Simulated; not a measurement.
# Ti, a composed functional: a self-consistent calculation at fixed positions

Program: an electronic-structure code (development build), plane waves with its own PAW datasets. The system is an isolated atom, molecule or cluster in a periodic box.

## Input

Lengths are in Å, energies in eV and positions fractional. Keys for the starting density, mixing and convergence are left out.

```yaml
crystal:
  lattice:
    - [10.90026, 0.0, 0.0]
    - [0.0, 10.90026, 0.0]
    - [0.0, 0.0, 10.90026]
  atoms:
    - { symbol: Ti, position: [0.5, 0.5, 0.5], spin: 2.0 }
kpoints:
  mp_grid: { grid: [1, 1, 1], shift: [0.0, 0.0, 0.0] }
magnetization:
  spin_polarized: true
scf:
  occupations: { method: fermi_dirac }
hamiltonian:
  pseudopotentials: { kind: paw }
  xc: { exchange: r2scan, correlation: pbesol }
basis:
  ecutwfc: 500
```

## Result

- Free energy: -2503.1732 eV per cell, -2503.1732 eV per atom (its zero depends on the PAW datasets)
- Energy extrapolated to zero smearing: -2503.1729 eV per cell
- Valence electrons: 12
- k-points at the start of the run: 1 (the crystal's symmetry wasn't imposed)
- Spin: collinear
- Total spin moment of the cell: about 4.0 μB

Electrons near each atom are the smooth valence density's integral over a sphere (radii in Å: Ti 1.40). The spheres may overlap, only waves up to 11 Å⁻¹ are summed, and the values aren't ionic charges. The spin moments are the program's own, from other spheres that don't overlap.

| Atom | Electrons | Spin moment, μB |
|---|---|---|
| Ti 1 | 10.63 | 4.00 |

Long-wave Fourier components of the smooth valence density, as its integral over the cell times exp(-iG·r), in electrons:

| h k l | d, Å | Re | Im |
|---|---|---|---|
| 0 0 1 | 10.900 | -11.4 | 0.00 |
| 0 1 0 | 10.900 | -11.4 | 0.00 |
| 1 0 0 | 10.900 | -11.4 | 0.00 |
| 0 1 1 | 7.708 | 10.9 | 0.00 |
| 0 1 -1 | 7.708 | 10.9 | 0.00 |
| 1 0 1 | 7.708 | 10.9 | 0.00 |
| 1 0 -1 | 7.708 | 10.9 | 0.00 |
| 1 1 0 | 7.708 | 10.9 | 0.00 |
| 1 -1 0 | 7.708 | 10.9 | 0.00 |
| 1 1 1 | 6.293 | -10.5 | 0.00 |
| 1 1 -1 | 6.293 | -10.4 | 0.00 |
| 1 -1 1 | 6.293 | -10.4 | 0.00 |
| 1 -1 -1 | 6.293 | -10.4 | 0.00 |
| 0 0 2 | 5.450 | 10.0 | 0.00 |

This state isn't known to be the ground state.
